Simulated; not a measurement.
# Mo2Au, BLYP: a self-consistent calculation at fixed positions

Program: an electronic-structure code (development build), plane waves with its own PAW datasets. The cell is a known structure type with other elements put in, at an estimated volume. It was generated, and needn't be a real material.

## Input

Lengths are in Å, energies in eV and positions fractional. Keys for the starting density, mixing and convergence are left out.

```yaml
crystal:
  lattice:
    - [0.0, 3.02492289, 0.0]
    - [3.02492289, 0.0, 0.0]
    - [1.51246194, 1.51246194, -5.43290597]
  atoms:
    - { symbol: Mo, position: [0.34, 0.34, 0.32] }
    - { symbol: Mo, position: [0.66, 0.66, 0.68] }
    - { symbol: Au, position: [0.0, 0.0, 0.0] }
kpoints:
  mp_grid: { grid: [6, 6, 4], shift: [0.5, 0.5, 0.0] }
magnetization:
  spin_polarized: false
scf:
  occupations: { method: gaussian, width: 0.0599 }
  lower_state_search: "off"
hamiltonian:
  pseudopotentials: { kind: paw }
  xc: blyp
basis:
  ecutwfc: 420
```

## Result

- Free energy: -23112.4064 eV per cell, -7704.1355 eV per atom (its zero depends on the PAW datasets)
- Energy extrapolated to zero smearing: -23112.4040 eV per cell
- Valence electrons: 47
- k-points at the start of the run: 45
- Spin: not polarised

Electrons near each atom are the smooth valence density's integral over a sphere (radii in Å: Mo 1.40, Au 1.40). The spheres may overlap, only waves up to 11 Å⁻¹ are summed, and the values aren't ionic charges.

| Atom | Electrons |
|---|---|
| Mo 1 | 12.64 |
| Mo 2 | 12.64 |
| Au 3 | 18.22 |

Long-wave Fourier components of the smooth valence density, as its integral over the cell times exp(-iG·r), in electrons:

| h k l | d, Å | Re | Im |
|---|---|---|---|
| 0 0 1 | 5.433 | 6.37 | 0.00 |
| 0 1 0 | 2.914 | 3.42 | 0.00 |
| 1 0 0 | 2.914 | 3.42 | 0.00 |
| 0 1 1 | 2.914 | 3.42 | 0.00 |
| 1 0 1 | 2.914 | 3.42 | 0.00 |
| 0 0 2 | 2.716 | 1.88 | 0.00 |
| 0 1 2 | 2.322 | 19.9 | 0.00 |
| 0 1 -1 | 2.322 | 19.9 | 0.00 |
| 1 0 2 | 2.322 | 19.9 | 0.00 |
| 1 0 -1 | 2.322 | 19.9 | 0.00 |
| 1 1 1 | 2.139 | 17.5 | 0.00 |
| 1 -1 0 | 2.139 | 17.5 | 0.00 |
| 1 1 2 | 1.990 | 3.30 | 0.00 |
| 1 -1 1 | 1.990 | 3.30 | 0.00 |

This state isn't known to be the ground state.
